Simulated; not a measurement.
# Si2Cu2Lu2, a composed functional: a self-consistent calculation at fixed positions

Program: an electronic-structure code (development build), plane waves with its own PAW datasets. The cell is strained, with displaced atoms. It was generated, and needn't be a real material.

## Input

Lengths are in Å, energies in eV and positions fractional. Keys for the starting density, mixing and convergence are left out.

```yaml
crystal:
  lattice:
    - [2.016366, 3.508842, -0.001714]
    - [-2.081579, 3.546492, 0.035149]
    - [-0.062836, 0.032905, 6.944123]
  atoms:
    - { symbol: Si, position: [0.419271, 0.311273, 0.749173] }
    - { symbol: Si, position: [0.653483, 0.672608, 0.24126] }
    - { symbol: Cu, position: [0.332067, 0.341721, 0.216653] }
    - { symbol: Cu, position: [0.67663, 0.692322, 0.75228] }
    - { symbol: Lu, position: [0.948541, 0.033017, 0.98686] }
    - { symbol: Lu, position: [0.06557, 0.058019, 0.490189] }
kpoints:
  mp_grid: { grid: [3, 3, 2], shift: [0, 0, 0] }
magnetization:
  spin_polarized: false
scf:
  occupations: { method: fermi_dirac }
hamiltonian:
  pseudopotentials: { kind: paw }
  xc: { preset: r2scan0, exx: 0.361 }
basis:
  ecutwfc: 500
```

## Result

The hybrid ran on the mesh above. Its free energy and density were then corrected to a 5×5×3 mesh, by adding the change that an r2SCAN run showed between the two meshes.

- Free energy: -44010.7194 eV per cell, -7335.1199 eV per atom (its zero depends on the PAW datasets)
- Valence electrons: 96
- k-points at the start of the run: 10
- Spin: not polarised

Electrons near each atom are the smooth valence density's integral over a sphere (radii in Å: Si 1.40, Cu 1.40, Lu 1.40). The spheres may overlap, only waves up to 11 Å⁻¹ are summed, and the values aren't ionic charges.

| Atom | Electrons |
|---|---|
| Si 1 | 3.82 |
| Si 2 | 3.63 |
| Cu 3 | 19.00 |
| Cu 4 | 19.02 |
| Lu 5 | 23.02 |
| Lu 6 | 22.90 |

Long-wave Fourier components of the smooth valence density, as the integral over the cell of the density times exp(-iG·r), in electrons:

| h k l | d, Å | Re | Im |
|---|---|---|---|
| 0 0 1 | 6.943 | 4.14 | 0.88 |
| 0 1 0 | 3.571 | 20.4 | -9.19 |
| 1 1 0 | 3.527 | 13.1 | -8.37 |
| 1 0 0 | 3.515 | 17.7 | -0.55 |
| 0 0 2 | 3.471 | 3.79 | -0.71 |
| 0 1 1 | 3.202 | -25.1 | 3.54 |
| 1 1 1 | 3.156 | 23.9 | 14.7 |
| 0 1 -1 | 3.150 | 23.0 | -2.94 |
| 1 0 -1 | 3.150 | 24.3 | 9.67 |
| 1 1 -1 | 3.133 | -17.2 | 19.2 |
| 1 0 1 | 3.123 | -26.5 | 10.7 |
| 0 1 2 | 2.515 | 37.1 | -3.64 |
| 1 1 2 | 2.486 | 46.5 | -3.80 |
| 1 0 -2 | 2.483 | 45.7 | -9.30 |

This state isn't known to be the ground state.
